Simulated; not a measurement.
# NaCd4As3, r2SCAN: a self-consistent calculation at fixed positions

Program: an electronic-structure code (development build), plane waves with its own PAW datasets. The cell is a known structure type with other elements put in, at an estimated volume. It was generated, and needn't be a real material.

## Input

Lengths are in Å, energies in eV and positions fractional. Keys for the starting density, mixing and convergence are left out.

```yaml
crystal:
  lattice:
    - [4.334161, 0.0, 0.0]
    - [0.0, 4.334161, 0.0]
    - [0.0, 0.0, 10.391775]
  atoms:
    - { symbol: Na, position: [0.0, 0.0, 0.5] }
    - { symbol: Cd, position: [0.0, 0.5, 0.16323] }
    - { symbol: Cd, position: [0.5, 0.0, 0.16323] }
    - { symbol: Cd, position: [0.0, 0.5, 0.83677] }
    - { symbol: Cd, position: [0.5, 0.0, 0.83677] }
    - { symbol: As, position: [0.5, 0.5, 0.3015] }
    - { symbol: As, position: [0.5, 0.5, 0.6985] }
    - { symbol: As, position: [0.0, 0.0, 0.0] }
kpoints:
  mp_grid: { grid: [4, 4, 2], shift: [0.0, 0.0, 0.5] }
magnetization:
  spin_polarized: false
scf:
  occupations: { method: fermi_dirac }
  lower_state_search: "off"
hamiltonian:
  pseudopotentials: { kind: paw }
  xc: r2scan
basis:
  ecutwfc: 500
```

## Result

- Free energy: -49156.2147 eV per cell, -6144.5268 eV per atom (its zero depends on the PAW datasets)
- Energy extrapolated to zero smearing: -49156.2120 eV per cell
- Valence electrons: 134
- k-points at the start of the run: 6
- Spin: not polarised

Electrons near each atom are the smooth valence density's integral over a sphere (radii in Å: Na 1.40, Cd 1.40, As 1.40). The spheres may overlap, only waves up to 11 Å⁻¹ are summed, and the values aren't ionic charges.

| Atom | Electrons |
|---|---|
| Na 1 | 8.08 |
| Cd 2 | 18.85 |
| Cd 3 | 18.85 |
| Cd 4 | 18.85 |
| Cd 5 | 18.85 |
| As 6 | 14.20 |
| As 7 | 14.20 |
| As 8 | 14.31 |

Long-wave Fourier components of the smooth valence density, as its integral over the cell times exp(-iG·r), in electrons:

| h k l | d, Å | Re | Im |
|---|---|---|---|
| 0 0 1 | 10.392 | 36.5 | 0.00 |
| 0 0 2 | 5.196 | -31.8 | 0.00 |
| 0 1 0 | 4.334 | -4.98 | 0.00 |
| 1 0 0 | 4.334 | -4.98 | 0.00 |
| 0 1 1 | 4.000 | 12.2 | 0.00 |
| 0 1 -1 | 4.000 | 12.2 | 0.00 |
| 1 0 1 | 4.000 | 12.2 | 0.00 |
| 1 0 -1 | 4.000 | 12.2 | 0.00 |
| 0 0 3 | 3.464 | -36.2 | 0.00 |
| 0 1 2 | 3.328 | 34.9 | 0.00 |
| 0 1 -2 | 3.328 | 34.9 | 0.00 |
| 1 0 2 | 3.328 | 34.9 | 0.00 |
| 1 0 -2 | 3.328 | 34.9 | 0.00 |
| 1 1 0 | 3.065 | -17.1 | 0.00 |

This state isn't known to be the ground state.
